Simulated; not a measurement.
# F5Cr2K2, PBEsol +U: a self-consistent calculation at fixed positions

Program: an electronic-structure code (development build), plane waves with its own PAW datasets. The cell is a crystal's, with a point defect. It was generated, and needn't be a real material.

## Input

Lengths are in Å, energies in eV and positions fractional. Keys for the starting density, mixing and convergence are left out.

```yaml
crystal:
  lattice:
    - [-0.400274, 5.809767, 0.07298]
    - [2.689267, 2.944512, 4.223274]
    - [2.789288, 2.843482, -4.218252]
  atoms:
    - { symbol: F, position: [0.003134, 0.210783, 0.251248] }
    - { symbol: F, position: [0.447938, 0.242454, 0.823163] }
    - { symbol: F, position: [0.522968, 0.738701, 0.21575] }
    - { symbol: F, position: [0.45165, 0.237997, 0.268105] }
    - { symbol: F, position: [0.598279, 0.681609, 0.723333] }
    - { symbol: Cr, position: [0.475431, 0.518547, 0.52291], spin: 3.0 }
    - { symbol: K, position: [0.986778, 0.190198, 0.813955] }
    - { symbol: K, position: [0.969121, 0.758273, 0.270494] }
    - { symbol: Cr, position: [0.487163, 0.999626, 0.0243], spin: 3.0 }
kpoints:
  mp_grid: { grid: [4, 4, 4], shift: [0.5, 0.5, 0.5] }
magnetization:
  spin_polarized: true
scf:
  occupations: { method: fermi_dirac }
hamiltonian:
  pseudopotentials: { kind: paw }
  xc: pbesol
  hubbard:
    projectors: all-electron-ortho-atomic
    sites:
      - { species: Cr, l: d, u_eff: 4.27 }
      - { species: F, l: p, u_eff: 0.0 }
    v: [{ species: [Cr, F], l: [d, p], v: 0.99, r_cut: 2.146 }]
total_charge: -2
basis:
  ecutwfc: 420
```

## Result

- Free energy: -13717.8314 eV per cell, -1524.2035 eV per atom (its zero depends on the PAW datasets)
- Energy extrapolated to zero smearing: -13717.8276 eV per cell
- Valence electrons: 83
- k-points at the start of the run: 32
- Spin: collinear
- Total spin moment of the cell: about 9.0 μB

Electrons near each atom are the smooth valence density's integral over a sphere (radii in Å: F 0.96, Cr 1.40, K 1.40). The spheres may overlap, only waves up to 11 Å⁻¹ are summed, and the values aren't ionic charges. The spin moments are the program's own, from other spheres that don't overlap.

| Atom | Electrons | Spin moment, μB |
|---|---|---|
| F 1 | 6.74 | 0.05 |
| F 2 | 6.76 | 0.03 |
| F 3 | 6.76 | 0.03 |
| F 4 | 6.80 | 0.04 |
| F 5 | 6.76 | 0.04 |
| Cr 6 | 13.35 | 3.54 |
| K 7 | 7.94 | 0.01 |
| K 8 | 7.92 | 0.01 |
| Cr 9 | 14.36 | 2.80 |

Long-wave Fourier components of the smooth valence density, as its integral over the cell times exp(-iG·r), in electrons:

| h k l | d, Å | Re | Im |
|---|---|---|---|
| 0 0 1 | 4.864 | 4.06 | -7.29 |
| 1 1 0 | 4.837 | -2.69 | -6.66 |
| 0 1 0 | 4.766 | 2.01 | -4.64 |
| 1 0 1 | 4.732 | -2.69 | -4.96 |
| 1 0 0 | 4.283 | -26.2 | -0.41 |
| 0 1 -1 | 4.219 | 18.2 | -0.70 |
| 1 1 1 | 3.985 | -15.9 | 2.19 |
| 1 1 -1 | 3.057 | -22.5 | -6.09 |
| 1 -1 1 | 2.957 | -20.1 | 3.16 |
| 0 1 1 | 2.931 | 22.9 | -9.65 |
| 2 1 1 | 2.904 | 24.5 | 2.78 |
| 1 2 0 | 2.899 | -11.2 | -0.62 |
| 1 0 2 | 2.895 | -12.0 | 4.47 |
| 1 0 -1 | 2.591 | 0.94 | 3.63 |

This state isn't known to be the ground state.
